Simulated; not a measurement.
# Sb2TeS2, PBE: a self-consistent calculation at fixed positions

Program: an electronic-structure code (development build), plane waves with its own PAW datasets. The cell is a known structure type with other elements put in, then strained and with its atoms displaced. It was generated, and needn't be a real material.

## Input

Lengths are in Å, energies in eV and positions fractional. Keys for the starting density, mixing and convergence are left out.

```yaml
crystal:
  lattice:
    - [2.013764, 3.504805, -0.008]
    - [-2.006736, 3.500748, -0.006737]
    - [-0.005362, -2.355527, 9.636741]
  atoms:
    - { symbol: Sb, position: [0.379923, 0.408441, 0.140172] }
    - { symbol: Sb, position: [0.542019, 0.626869, 0.811574] }
    - { symbol: Te, position: [0.200995, 0.203491, 0.631435] }
    - { symbol: S, position: [0.739728, 0.750701, 0.329739] }
    - { symbol: S, position: [0.998416, 0.974602, 0.99336] }
kpoints:
  mp_grid: { grid: [5, 5, 2], shift: [0.5, 0.0, 0.5] }
magnetization:
  spin_polarized: false
scf:
  occupations: { method: fermi_dirac }
  lower_state_search: "off"
hamiltonian:
  pseudopotentials: { kind: paw }
  xc: pbe
basis:
  ecutwfc: 420
```

## Result

- Free energy: -21753.1981 eV per cell, -4350.6396 eV per atom (its zero depends on the PAW datasets)
- Energy extrapolated to zero smearing: -21753.1959 eV per cell
- Valence electrons: 58
- k-points at the start of the run: 25
- Spin: not polarised

Electrons near each atom are the smooth valence density's integral over a sphere (radii in Å: Sb 1.40, Te 1.40, S 1.32). The spheres may overlap, only waves up to 11 Å⁻¹ are summed, and the values aren't ionic charges.

| Atom | Electrons |
|---|---|
| Sb 1 | 12.86 |
| Sb 2 | 13.00 |
| Te 3 | 14.06 |
| S 4 | 5.05 |
| S 5 | 5.35 |

Long-wave Fourier components of the smooth valence density, as its integral over the cell times exp(-iG·r), in electrons:

| h k l | d, Å | Re | Im |
|---|---|---|---|
| 0 0 1 | 9.632 | 6.85 | 8.51 |
| 0 0 2 | 4.816 | -9.73 | -11.7 |
| 1 1 -1 | 3.479 | -5.56 | 8.23 |
| 1 0 0 | 3.464 | -10.4 | -10.9 |
| 0 1 0 | 3.458 | -8.83 | -4.67 |
| 1 1 0 | 3.401 | -1.63 | -4.63 |
| 1 0 -1 | 3.394 | -9.38 | 2.58 |
| 0 1 -1 | 3.388 | -6.14 | 2.74 |
| 0 0 3 | 3.211 | -2.95 | -1.51 |
| 1 1 -2 | 3.157 | -7.52 | -1.81 |
| 1 0 1 | 3.139 | -4.39 | 1.29 |
| 0 1 1 | 3.136 | -6.97 | 6.87 |
| 1 0 -2 | 2.991 | 28.3 | 1.23 |
| 1 1 1 | 2.990 | 29.3 | 5.72 |

This state isn't known to be the ground state.
